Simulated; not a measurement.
# MoCsRb2F6, LDA +U: a self-consistent calculation at fixed positions

Program: an electronic-structure code (development build), plane waves with its own PAW datasets. The cell is a known structure type with other elements put in, at an estimated volume. It was generated, and needn't be a real material.

## Input

Lengths are in Å, energies in eV and positions fractional. Keys for the starting density, mixing and convergence are left out.

```yaml
crystal:
  lattice:
    - [0.0, 4.602485, 4.602485]
    - [4.602485, 0.0, 4.602485]
    - [4.602485, 4.602485, 0.0]
  atoms:
    - { symbol: Mo, position: [0.0, 0.0, 0.0] }
    - { symbol: Cs, position: [0.5, 0.5, 0.5] }
    - { symbol: Rb, position: [0.25, 0.25, 0.25] }
    - { symbol: Rb, position: [0.75, 0.75, 0.75] }
    - { symbol: F, position: [0.773, 0.227, 0.227] }
    - { symbol: F, position: [0.227, 0.773, 0.227] }
    - { symbol: F, position: [0.227, 0.773, 0.773] }
    - { symbol: F, position: [0.773, 0.227, 0.773] }
    - { symbol: F, position: [0.227, 0.227, 0.773] }
    - { symbol: F, position: [0.773, 0.773, 0.227] }
kpoints:
  mp_grid: { grid: [4, 4, 4], shift: [0.0, 0.0, 0.0] }
magnetization:
  spin_polarized: true
scf:
  occupations: { method: fermi_dirac }
hamiltonian:
  pseudopotentials: { kind: paw }
  xc: lda
  hubbard:
    projectors: all-electron-ortho-atomic
    sites: [{ species: Mo, l: d, u_eff: 1.08 }]
    double_counting: amf
basis:
  ecutwfc: 420
```

## Result

- Free energy: -21459.8608 eV per cell, -2145.9861 eV per atom (its zero depends on the PAW datasets)
- Energy extrapolated to zero smearing: -21459.8606 eV per cell
- Valence electrons: 83
- k-points at the start of the run: 8
- Spin: collinear
- Total spin moment of the cell: about 3.0 μB

Electrons near each atom are the smooth valence density's integral over a sphere (radii in Å: Mo 1.40, Cs 1.40, Rb 1.40, F 0.96). The spheres may overlap, only waves up to 11 Å⁻¹ are summed, and the values aren't ionic charges. The spin moments are the program's own, from other spheres that don't overlap.

| Atom | Electrons | Spin moment, μB |
|---|---|---|
| Mo 1 | 12.65 | 1.67 |
| Cs 2 | 6.85 | 0.00 |
| Rb 3 | 7.41 | 0.00 |
| Rb 4 | 7.41 | 0.00 |
| F 5 | 6.68 | 0.05 |
| F 6 | 6.68 | 0.05 |
| F 7 | 6.68 | 0.05 |
| F 8 | 6.68 | 0.05 |
| F 9 | 6.68 | 0.05 |
| F 10 | 6.68 | 0.05 |

Eigenvalues of the Hubbard occupation matrices (spin up; spin down):

- Mo 1 4d: 0.26 0.26 0.99 0.99 0.99; 0.13 0.13 0.13 0.24 0.24

Long-wave Fourier components of the smooth valence density, as its integral over the cell times exp(-iG·r), in electrons:

| h k l | d, Å | Re | Im |
|---|---|---|---|
| 0 0 1 | 5.314 | 10.6 | 0.00 |
| 0 1 0 | 5.314 | 10.6 | 0.00 |
| 1 0 0 | 5.314 | 10.6 | 0.00 |
| 1 1 1 | 5.314 | 10.6 | 0.00 |
| 0 1 1 | 4.603 | 17.0 | 0.00 |
| 1 0 1 | 4.603 | 17.0 | 0.00 |
| 1 1 0 | 4.603 | 17.0 | 0.00 |
| 1 2 1 | 3.254 | 10.4 | 0.00 |
| 2 1 1 | 3.254 | 10.4 | 0.00 |
| 0 1 -1 | 3.254 | 10.4 | 0.00 |
| 1 0 -1 | 3.254 | 10.4 | 0.00 |
| 1 1 2 | 3.254 | 10.4 | 0.00 |
| 1 -1 0 | 3.254 | 10.4 | 0.00 |
| 0 1 2 | 2.775 | 3.11 | 0.00 |

This state isn't known to be the ground state.
